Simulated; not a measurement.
# Pt6Rb2Hf2Ag2, r2SCAN: a self-consistent calculation at fixed positions

Program: an electronic-structure code (development build), plane waves with its own PAW datasets. The cell is a known structure type with other elements put in, at an estimated volume. It was generated, and needn't be a real material.

## Input

Lengths are in Å, energies in eV and positions fractional. Keys for the starting density, mixing and convergence are left out.

```yaml
crystal:
  lattice:
    - [7.898066, 0.0, 0.0]
    - [0.0, 3.701584, 0.0]
    - [-3.494213, 0.0, 8.879665]
  atoms:
    - { symbol: Pt, position: [0.09686, 0.75, 0.86516] }
    - { symbol: Pt, position: [0.90314, 0.25, 0.13484] }
    - { symbol: Rb, position: [0.74309, 0.25, 0.71155] }
    - { symbol: Rb, position: [0.25691, 0.75, 0.28845] }
    - { symbol: Pt, position: [0.45401, 0.25, 0.1274] }
    - { symbol: Pt, position: [0.54599, 0.75, 0.8726] }
    - { symbol: Hf, position: [0.69567, 0.75, 0.16492] }
    - { symbol: Hf, position: [0.30433, 0.25, 0.83508] }
    - { symbol: Pt, position: [0.73584, 0.75, 0.4349] }
    - { symbol: Pt, position: [0.26416, 0.25, 0.5651] }
    - { symbol: Ag, position: [0.07244, 0.75, 0.60204] }
    - { symbol: Ag, position: [0.92756, 0.25, 0.39796] }
kpoints:
  mp_grid: { grid: [3, 5, 2], shift: [0.5, 0.0, 0.0] }
magnetization:
  spin_polarized: false
scf:
  occupations: { method: fermi_dirac }
  lower_state_search: "off"
hamiltonian:
  pseudopotentials: { kind: paw }
  xc: r2scan
basis:
  ecutwfc: 500
```

## Result

- Free energy: -128449.6472 eV per cell, -10704.1373 eV per atom (its zero depends on the PAW datasets)
- Energy extrapolated to zero smearing: -128449.6044 eV per cell
- Valence electrons: 216
- k-points at the start of the run: 12
- Spin: not polarised

Electrons near each atom are the smooth valence density's integral over a sphere (radii in Å: Pt 1.40, Rb 1.40, Hf 1.40, Ag 1.40). The spheres may overlap, only waves up to 11 Å⁻¹ are summed, and the values aren't ionic charges.

| Atom | Electrons |
|---|---|
| Pt 1 | 17.18 |
| Pt 2 | 17.18 |
| Rb 3 | 7.55 |
| Rb 4 | 7.55 |
| Pt 5 | 17.17 |
| Pt 6 | 17.17 |
| Hf 7 | 24.39 |
| Hf 8 | 24.39 |
| Pt 9 | 17.24 |
| Pt 10 | 17.24 |
| Ag 11 | 18.66 |
| Ag 12 | 18.66 |

Long-wave Fourier components of the smooth valence density, as its integral over the cell times exp(-iG·r), in electrons:

| h k l | d, Å | Re | Im |
|---|---|---|---|
| 0 0 1 | 8.880 | 7.23 | 0.00 |
| 1 0 0 | 7.349 | 7.40 | 0.00 |
| 1 0 -1 | 7.076 | -88.1 | 0.00 |
| 1 0 1 | 4.855 | 18.0 | 0.00 |
| 1 0 -2 | 4.622 | -3.46 | 0.00 |
| 0 0 2 | 4.440 | -7.15 | 0.00 |
| 2 0 -1 | 3.944 | -2.42 | 0.00 |
| 2 0 0 | 3.675 | -17.9 | 0.00 |
| 2 0 -2 | 3.538 | 12.1 | 0.00 |
| 0 1 1 | 3.417 | -0.79 | 0.00 |
| 0 1 -1 | 3.417 | 0.79 | 0.00 |
| 1 1 0 | 3.306 | -30.3 | 0.00 |
| 1 -1 0 | 3.306 | 30.3 | 0.00 |
| 1 0 2 | 3.303 | 22.8 | 0.00 |

This state isn't known to be the ground state.
